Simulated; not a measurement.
# Ge3Ba2Be4, PBE: a self-consistent calculation at fixed positions

Program: an electronic-structure code (development build), plane waves with its own PAW datasets. The cell is a crystal's, with a point defect. It was generated, and needn't be a real material.

## Input

Lengths are in Å, energies in eV and positions fractional. Keys for the starting density, mixing and convergence are left out.

```yaml
crystal:
  lattice:
    - [-1.961015, 2.022724, 6.328511]
    - [3.956313, -0.000594, 0.010849]
    - [-0.001187, 7.961242, 0.039963]
  atoms:
    - { symbol: Ge, position: [0.744303, 0.351866, 0.302074] }
    - { symbol: Ge, position: [0.260866, 0.601705, 0.177622] }
    - { symbol: Ge, position: [0.253877, 0.623168, 0.711469] }
    - { symbol: Ba, position: [0.998785, 0.986667, 0.025006] }
    - { symbol: Ba, position: [0.026943, 0.974435, 0.492394] }
    - { symbol: Be, position: [0.513584, 0.274004, 0.624027] }
    - { symbol: Be, position: [0.485401, 0.245123, 0.138862] }
    - { symbol: Be, position: [0.501222, 0.750698, 0.855331] }
    - { symbol: Be, position: [0.524043, 0.75048, 0.390429] }
kpoints:
  mp_grid: { grid: [3, 5, 3], shift: [0.0, 0.5, 0.0] }
magnetization:
  spin_polarized: false
scf:
  occupations: { method: fermi_dirac }
  lower_state_search: "off"
hamiltonian:
  pseudopotentials: { kind: paw }
  xc: pbe
basis:
  ecutwfc: 420
```

## Result

- Free energy: -25153.9247 eV per cell, -2794.8805 eV per atom (its zero depends on the PAW datasets)
- Energy extrapolated to zero smearing: -25153.8591 eV per cell
- Valence electrons: 70
- k-points at the start of the run: 23
- Spin: not polarised

Electrons near each atom are the smooth valence density's integral over a sphere (radii in Å: Ge 1.40, Ba 1.40, Be 1.31). The spheres may overlap, only waves up to 11 Å⁻¹ are summed, and the values aren't ionic charges.

| Atom | Electrons |
|---|---|
| Ge 1 | 13.03 |
| Ge 2 | 12.99 |
| Ge 3 | 12.99 |
| Ba 4 | 7.50 |
| Ba 5 | 7.42 |
| Be 6 | 1.50 |
| Be 7 | 1.57 |
| Be 8 | 1.49 |
| Be 9 | 1.59 |

Long-wave Fourier components of the smooth valence density, as its integral over the cell times exp(-iG·r), in electrons:

| h k l | d, Å | Re | Im |
|---|---|---|---|
| 0 0 1 | 7.572 | -2.04 | -13.0 |
| 1 0 0 | 6.324 | 7.27 | -13.7 |
| 1 0 1 | 5.818 | 12.9 | -6.31 |
| 1 0 -1 | 4.250 | -11.5 | -4.77 |
| 1 0 2 | 3.808 | -9.77 | 6.37 |
| 0 0 2 | 3.786 | -15.8 | -8.12 |
| 0 1 0 | 3.782 | -13.6 | 6.56 |
| 1 -1 0 | 3.770 | -12.2 | 8.35 |
| 0 1 1 | 3.513 | -9.38 | 8.45 |
| 1 -1 1 | 3.509 | -4.10 | 10.1 |
| 2 0 1 | 3.303 | 1.45 | 10.6 |
| 0 1 -1 | 3.267 | 9.35 | -1.88 |
| 1 -1 -1 | 3.255 | 7.61 | 0.12 |
| 2 0 0 | 3.162 | -20.5 | -0.24 |

This state isn't known to be the ground state.
